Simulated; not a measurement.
# F, a composed functional: a self-consistent calculation at fixed positions

Program: an electronic-structure code (development build), plane waves with its own PAW datasets. The system is an isolated atom, molecule or cluster in a periodic box.

## Input

Lengths are in Å, energies in eV and positions fractional. Keys for the starting density, mixing and convergence are left out.

```yaml
crystal:
  lattice:
    - [11.079069, 0.0, 0.0]
    - [0.0, 10.544312, 0.0]
    - [0.0, 0.0, 10.7361]
  atoms:
    - { symbol: F, position: [0.525497, 0.533468, 0.770589] }
kpoints:
  mp_grid: { grid: [1, 1, 1], shift: [0.0, 0.0, 0.0] }
magnetization:
  spin_polarized: false
scf:
  occupations: { method: gaussian, width: 0.0201 }
  lower_state_search: "off"
hamiltonian:
  pseudopotentials: { kind: paw }
  xc: { exchange: r2scan, correlation: pbe }
basis:
  ecutwfc: 500
```

## Result

- Free energy: -804.5027 eV per cell, -804.5027 eV per atom (its zero depends on the PAW datasets)
- Energy extrapolated to zero smearing: -804.4921 eV per cell
- Valence electrons: 7
- k-points at the start of the run: 1
- Spin: not polarised

Electrons near each atom are the smooth valence density's integral over a sphere (radii in Å: F 0.96). The spheres may overlap, only waves up to 11 Å⁻¹ are summed, and the values aren't ionic charges.

| Atom | Electrons |
|---|---|
| F 1 | 6.28 |

Long-wave Fourier components of the smooth valence density, as its integral over the cell times exp(-iG·r), in electrons:

| h k l | d, Å | Re | Im |
|---|---|---|---|
| 1 0 0 | 11.079 | -6.76 | 1.09 |
| 0 0 1 | 10.736 | 0.88 | 6.78 |
| 0 1 0 | 10.544 | -6.68 | 1.43 |
| 1 0 1 | 7.710 | -1.91 | -6.41 |
| 1 0 -1 | 7.710 | 0.21 | 6.69 |
| 1 1 0 | 7.638 | 6.23 | -2.42 |
| 1 -1 0 | 7.638 | 6.68 | 0.34 |
| 0 1 1 | 7.523 | -2.22 | -6.29 |
| 0 1 -1 | 7.523 | 0.54 | 6.65 |
| 1 1 1 | 6.224 | 3.13 | 5.73 |
| 1 1 -1 | 6.224 | -1.56 | -6.34 |
| 1 -1 1 | 6.224 | 0.52 | 6.51 |
| 1 -1 -1 | 6.224 | 1.17 | -6.42 |
| 2 0 0 | 5.540 | 6.09 | -2.02 |

This state isn't known to be the ground state.
